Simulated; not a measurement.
# La2Mo2Ge6, a composed functional: a self-consistent calculation at fixed positions

Program: an electronic-structure code (development build), plane waves with its own PAW datasets. The cell is a known structure type with other elements put in, at an estimated volume. It was generated, and needn't be a real material.

## Input

Lengths are in Å, energies in eV and positions fractional. Keys for the starting density, mixing and convergence are left out.

```yaml
crystal:
  lattice:
    - [3.14758, 5.451764, 0.0]
    - [-3.14758, 5.451764, 0.0]
    - [0.0, 0.0, 5.854121]
  atoms:
    - { symbol: La, position: [0.3333, 0.3334, 0.75] }
    - { symbol: La, position: [0.6666, 0.6667, 0.25] }
    - { symbol: Mo, position: [0.0, 0.0, 0.0] }
    - { symbol: Mo, position: [0.0, 0.0, 0.5] }
    - { symbol: Ge, position: [0.19335, 0.19335, 0.25] }
    - { symbol: Ge, position: [0.80665, 0.3867, 0.75] }
    - { symbol: Ge, position: [0.6133, 0.19335, 0.25] }
    - { symbol: Ge, position: [0.80665, 0.80665, 0.75] }
    - { symbol: Ge, position: [0.19335, 0.6133, 0.25] }
    - { symbol: Ge, position: [0.3867, 0.80665, 0.75] }
kpoints:
  mp_grid: { grid: [4, 4, 3], shift: [0.0, 0.0, 0.0] }
magnetization:
  spin_polarized: false
scf:
  occupations: { method: gaussian, width: 0.0388 }
  lower_state_search: "off"
hamiltonian:
  pseudopotentials: { kind: paw }
  xc: { exchange: r2scan, correlation: pbe }
basis:
  ecutwfc: 500
```

## Result

- Free energy: -48281.0856 eV per cell, -4828.1086 eV per atom (its zero depends on the PAW datasets)
- Energy extrapolated to zero smearing: -48281.0803 eV per cell
- Valence electrons: 134
- k-points at the start of the run: 14
- Spin: not polarised

Electrons near each atom are the smooth valence density's integral over a sphere (radii in Å: La 1.40, Mo 1.40, Ge 1.40). The spheres may overlap, only waves up to 11 Å⁻¹ are summed, and the values aren't ionic charges.

| Atom | Electrons |
|---|---|
| La 1 | 8.23 |
| La 2 | 8.23 |
| Mo 3 | 12.85 |
| Mo 4 | 12.85 |
| Ge 5 | 13.14 |
| Ge 6 | 13.14 |
| Ge 7 | 13.14 |
| Ge 8 | 13.14 |
| Ge 9 | 13.14 |
| Ge 10 | 13.14 |

Long-wave Fourier components of the smooth valence density, as its integral over the cell times exp(-iG·r), in electrons:

| h k l | d, Å | Re | Im |
|---|---|---|---|
| 0 1 0 | 5.452 | 13.8 | 0.00 |
| 1 0 0 | 5.452 | 13.8 | 0.00 |
| 1 1 0 | 5.452 | 13.9 | 0.00 |
| 0 1 1 | 3.990 | -17.0 | 0.00 |
| 0 1 -1 | 3.990 | 17.0 | 0.00 |
| 1 0 1 | 3.990 | -17.0 | 0.00 |
| 1 0 -1 | 3.990 | 17.0 | 0.00 |
| 1 1 1 | 3.990 | 17.0 | 0.00 |
| 1 1 -1 | 3.990 | -17.0 | 0.00 |
| 1 -1 0 | 3.148 | 9.59 | 0.01 |
| 1 2 0 | 3.148 | 9.59 | 0.00 |
| 2 1 0 | 3.148 | 9.59 | 0.00 |
| 0 0 2 | 2.927 | -49.6 | 0.00 |
| 0 2 0 | 2.726 | -14.4 | 0.00 |

This state isn't known to be the ground state.
